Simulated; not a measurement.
# Gd4In2Ga4, PBE: a self-consistent calculation at fixed positions

Program: an electronic-structure code (development build), plane waves with its own PAW datasets. The cell is a known structure type with other elements put in, then strained and with its atoms displaced. It was generated, and needn't be a real material.

## Input

Lengths are in Å, energies in eV and positions fractional. Keys for the starting density, mixing and convergence are left out.

```yaml
crystal:
  lattice:
    - [7.293858, -0.007428, -0.004862]
    - [-0.007428, 7.289236, 0.046402]
    - [-0.002802, 0.026741, 4.24402]
  atoms:
    - { symbol: Gd, position: [0.175076, 0.675119, 0.498797] }
    - { symbol: Gd, position: [0.321981, 0.176418, 0.49457] }
    - { symbol: Gd, position: [0.825053, 0.31894, 0.502757] }
    - { symbol: Gd, position: [0.680118, 0.822113, 0.500969] }
    - { symbol: In, position: [0.002899, 0.99964, 0.006009] }
    - { symbol: In, position: [0.502746, 0.500466, 0.005359] }
    - { symbol: Ga, position: [0.380645, 0.875801, 0.000717] }
    - { symbol: Ga, position: [0.119602, 0.378894, 0.999273] }
    - { symbol: Ga, position: [0.618248, 0.119296, 0.994311] }
    - { symbol: Ga, position: [0.877487, 0.618527, 0.002904] }
kpoints:
  mp_grid: { grid: [3, 3, 4], shift: [0.0, 0.0, 0.0] }
magnetization:
  spin_polarized: false
scf:
  occupations: { method: fermi_dirac }
  lower_state_search: "off"
hamiltonian:
  pseudopotentials: { kind: paw }
  xc: pbe
basis:
  ecutwfc: 420
```

## Result

- Free energy: -63634.2430 eV per cell, -6363.4243 eV per atom (its zero depends on the PAW datasets)
- Energy extrapolated to zero smearing: -63632.5606 eV per cell
- Valence electrons: 150
- k-points at the start of the run: 19
- Spin: not polarised

Electrons near each atom are the smooth valence density's integral over a sphere (radii in Å: Gd 1.40, In 1.40, Ga 1.40). The spheres may overlap, only waves up to 11 Å⁻¹ are summed, and the values aren't ionic charges.

| Atom | Electrons |
|---|---|
| Gd 1 | 15.89 |
| Gd 2 | 15.88 |
| Gd 3 | 15.89 |
| Gd 4 | 15.89 |
| In 5 | 11.47 |
| In 6 | 11.47 |
| Ga 7 | 12.24 |
| Ga 8 | 12.25 |
| Ga 9 | 12.24 |
| Ga 10 | 12.25 |

Long-wave Fourier components of the smooth valence density, as its integral over the cell times exp(-iG·r), in electrons:

| h k l | d, Å | Re | Im |
|---|---|---|---|
| 1 0 0 | 7.294 | 0.50 | 0.17 |
| 0 1 0 | 7.289 | -0.03 | -0.01 |
| 1 -1 0 | 5.161 | -13.9 | 0.26 |
| 1 1 0 | 5.151 | -14.5 | -0.42 |
| 0 0 1 | 4.244 | 8.46 | -0.75 |
| 0 1 1 | 3.688 | -0.03 | 0.40 |
| 1 0 -1 | 3.670 | 0.08 | 0.16 |
| 1 0 1 | 3.666 | -1.59 | -0.17 |
| 0 1 -1 | 3.647 | -0.57 | 0.20 |
| 2 0 0 | 3.647 | -9.38 | -0.39 |
| 0 2 0 | 3.644 | -10.1 | -0.67 |
| 1 -1 -1 | 3.294 | 5.42 | 0.85 |
| 1 1 1 | 3.288 | 4.93 | -1.03 |
| 2 -1 0 | 3.264 | -5.84 | 0.55 |

This state isn't known to be the ground state.
